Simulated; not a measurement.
# W2P6, r2SCAN: a self-consistent calculation at fixed positions

Program: an electronic-structure code (development build), plane waves with its own PAW datasets. The cell is a known structure type with other elements put in, at an estimated volume. It was generated, and needn't be a real material.

## Input

Lengths are in Å, energies in eV and positions fractional. Keys for the starting density, mixing and convergence are left out.

```yaml
crystal:
  lattice:
    - [2.441959, 4.229595, 0.0]
    - [-2.441959, 4.229595, 0.0]
    - [0.0, 0.0, 4.665014]
  atoms:
    - { symbol: W, position: [0.3333, 0.3334, 0.25] }
    - { symbol: W, position: [0.6666, 0.6667, 0.75] }
    - { symbol: P, position: [0.833, 0.833, 0.25] }
    - { symbol: P, position: [0.167, 0.666, 0.75] }
    - { symbol: P, position: [0.334, 0.833, 0.25] }
    - { symbol: P, position: [0.167, 0.167, 0.75] }
    - { symbol: P, position: [0.833, 0.334, 0.25] }
    - { symbol: P, position: [0.666, 0.167, 0.75] }
kpoints:
  mp_grid: { grid: [4, 4, 4], shift: [0.0, 0.0, 0.0] }
magnetization:
  spin_polarized: false
scf:
  occupations: { method: gaussian, width: 0.0263 }
  lower_state_search: "off"
hamiltonian:
  pseudopotentials: { kind: paw }
  xc: r2scan
basis:
  ecutwfc: 500
```

## Result

- Free energy: -25340.7646 eV per cell, -3167.5956 eV per atom (its zero depends on the PAW datasets)
- Energy extrapolated to zero smearing: -25340.7642 eV per cell
- Valence electrons: 58
- k-points at the start of the run: 21
- Spin: not polarised

Electrons near each atom are the smooth valence density's integral over a sphere (radii in Å: W 1.40, P 1.39). The spheres may overlap, only waves up to 11 Å⁻¹ are summed, and the values aren't ionic charges.

| Atom | Electrons |
|---|---|
| W 1 | 13.03 |
| W 2 | 13.03 |
| P 3 | 5.28 |
| P 4 | 5.28 |
| P 5 | 5.28 |
| P 6 | 5.28 |
| P 7 | 5.28 |
| P 8 | 5.28 |

Long-wave Fourier components of the smooth valence density, as its integral over the cell times exp(-iG·r), in electrons:

| h k l | d, Å | Re | Im |
|---|---|---|---|
| 0 1 0 | 4.230 | -7.07 | 0.00 |
| 1 0 0 | 4.230 | -7.07 | 0.00 |
| 1 1 0 | 4.230 | -7.06 | 0.00 |
| 0 1 1 | 3.133 | -10.1 | 0.00 |
| 0 1 -1 | 3.133 | 10.1 | 0.00 |
| 1 0 1 | 3.133 | -10.1 | 0.00 |
| 1 0 -1 | 3.133 | 10.1 | 0.00 |
| 1 1 1 | 3.133 | 10.1 | 0.00 |
| 1 1 -1 | 3.133 | -10.1 | 0.00 |
| 1 -1 0 | 2.442 | 9.11 | 0.01 |
| 1 2 0 | 2.442 | 9.11 | 0.00 |
| 2 1 0 | 2.442 | 9.11 | 0.00 |
| 0 0 2 | 2.333 | -15.4 | 0.00 |
| 0 2 0 | 2.115 | -5.79 | 0.00 |

This state isn't known to be the ground state.
